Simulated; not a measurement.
# Mg2Ba2Ge2, BLYP: a self-consistent calculation at fixed positions

Program: an electronic-structure code (development build), plane waves with its own PAW datasets. The cell is strained, with displaced atoms. It was generated, and needn't be a real material.

## Input

Lengths are in Å, energies in eV and positions fractional. Keys for the starting density, mixing and convergence are left out.

```yaml
crystal:
  lattice:
    - [4.754129, -0.008215, 0.018631]
    - [-0.008215, 4.840038, 0.031837]
    - [0.031802, 0.054343, 7.948842]
  atoms:
    - { symbol: Mg, position: [0.023955, 0.031163, 0.99555] }
    - { symbol: Mg, position: [0.504885, 0.527537, 0.026913] }
    - { symbol: Ba, position: [0.462109, 0.019736, 0.664458] }
    - { symbol: Ba, position: [0.008888, 0.50738, 0.3503] }
    - { symbol: Ge, position: [0.488821, 0.003099, 0.218203] }
    - { symbol: Ge, position: [0.969135, 0.509101, 0.822278] }
kpoints:
  mp_grid: { grid: [4, 4, 3], shift: [0.5, 0.5, 0.0] }
magnetization:
  spin_polarized: false
scf:
  occupations: { method: fermi_dirac }
  lower_state_search: "off"
hamiltonian:
  pseudopotentials: { kind: paw }
  xc: blyp
basis:
  ecutwfc: 420
```

## Result

- Free energy: -24403.7861 eV per cell, -4067.2977 eV per atom (its zero depends on the PAW datasets)
- Energy extrapolated to zero smearing: -24403.7750 eV per cell
- Valence electrons: 68
- k-points at the start of the run: 24
- Spin: not polarised

Electrons near each atom are the smooth valence density's integral over a sphere (radii in Å: Mg 1.40, Ba 1.40, Ge 1.40). The spheres may overlap, only waves up to 11 Å⁻¹ are summed, and the values aren't ionic charges.

| Atom | Electrons |
|---|---|
| Mg 1 | 8.90 |
| Mg 2 | 8.91 |
| Ba 3 | 7.38 |
| Ba 4 | 7.39 |
| Ge 5 | 12.91 |
| Ge 6 | 12.93 |

Long-wave Fourier components of the smooth valence density, as the integral over the cell of the density times exp(-iG·r), in electrons:

| h k l | d, Å | Re | Im |
|---|---|---|---|
| 0 0 1 | 7.948 | 17.9 | -1.99 |
| 0 1 0 | 4.840 | -0.07 | -0.21 |
| 1 0 0 | 4.754 | -0.11 | -1.34 |
| 0 1 1 | 4.159 | -2.00 | -10.8 |
| 0 1 -1 | 4.109 | -2.48 | 11.3 |
| 1 0 1 | 4.094 | 0.34 | 14.7 |
| 1 0 -1 | 4.066 | 4.04 | -13.4 |
| 0 0 2 | 3.974 | -6.17 | 2.74 |
| 1 -1 0 | 3.397 | -13.8 | -3.59 |
| 1 1 0 | 3.385 | -14.7 | -6.08 |
| 1 1 1 | 3.132 | 12.8 | -4.93 |
| 1 -1 -1 | 3.128 | 9.45 | 0.69 |
| 1 -1 1 | 3.120 | 14.7 | 0.79 |
| 1 1 -1 | 3.098 | 10.3 | -4.27 |

This state isn't known to be the ground state.
